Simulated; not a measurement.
# BaCsI2F2, r2SCAN: a self-consistent calculation at fixed positions

Program: an electronic-structure code (development build), plane waves with its own PAW datasets. The cell is a crystal's, with a point defect. It was generated, and needn't be a real material.

## Input

Lengths are in Å, energies in eV and positions fractional. Keys for the starting density, mixing and convergence are left out.

```yaml
crystal:
  lattice:
    - [4.548345, -0.009276, -0.006981]
    - [-0.009276, 4.597489, 0.003378]
    - [-0.011943, 0.005779, 7.820976]
  atoms:
    - { symbol: Ba, position: [0.245373, 0.278301, 0.182925] }
    - { symbol: Cs, position: [0.755645, 0.768076, 0.853383] }
    - { symbol: I, position: [0.286683, 0.253407, 0.644516] }
    - { symbol: I, position: [0.655537, 0.775274, 0.320431] }
    - { symbol: F, position: [0.739254, 0.239076, 0.004347] }
    - { symbol: F, position: [0.211256, 0.724309, 0.010778] }
kpoints:
  mp_grid: { grid: [4, 4, 3], shift: [0.5, 0.0, 0.5] }
magnetization:
  spin_polarized: false
scf:
  occupations: { method: gaussian, width: 0.0138 }
  lower_state_search: "off"
hamiltonian:
  pseudopotentials: { kind: paw }
  xc: r2scan
total_charge: -2
basis:
  ecutwfc: 500
```

## Result

- Free energy: -28315.6480 eV per cell, -4719.2747 eV per atom (its zero depends on the PAW datasets)
- Energy extrapolated to zero smearing: -28315.6479 eV per cell
- Valence electrons: 69
- k-points at the start of the run: 24
- Spin: not polarised

Electrons near each atom are the smooth valence density's integral over a sphere (radii in Å: Ba 1.40, Cs 1.40, I 1.40, F 0.96). The spheres may overlap, only waves up to 11 Å⁻¹ are summed, and the values aren't ionic charges.

| Atom | Electrons |
|---|---|
| Ba 1 | 7.57 |
| Cs 2 | 6.90 |
| I 3 | 15.31 |
| I 4 | 15.35 |
| F 5 | 6.78 |
| F 6 | 6.79 |

Long-wave Fourier components of the smooth valence density, as its integral over the cell times exp(-iG·r), in electrons:

| h k l | d, Å | Re | Im |
|---|---|---|---|
| 0 0 1 | 7.821 | 5.18 | -4.13 |
| 0 1 0 | 4.598 | 0.77 | -0.72 |
| 1 0 0 | 4.548 | -9.05 | -2.34 |
| 0 1 1 | 3.966 | 11.5 | 2.35 |
| 0 1 -1 | 3.961 | -14.1 | 3.69 |
| 1 0 -1 | 3.937 | -4.23 | -0.01 |
| 1 0 1 | 3.927 | 16.1 | 7.84 |
| 0 0 2 | 3.910 | -3.33 | -2.93 |
| 1 -1 0 | 3.240 | 14.2 | 5.70 |
| 1 1 0 | 3.227 | -16.4 | 2.31 |
| 1 -1 -1 | 2.997 | -25.4 | -2.71 |
| 1 -1 1 | 2.990 | -8.85 | -0.62 |
| 1 1 -1 | 2.984 | 22.8 | 2.92 |
| 1 1 1 | 2.982 | 11.8 | 4.31 |

This state isn't known to be the ground state.
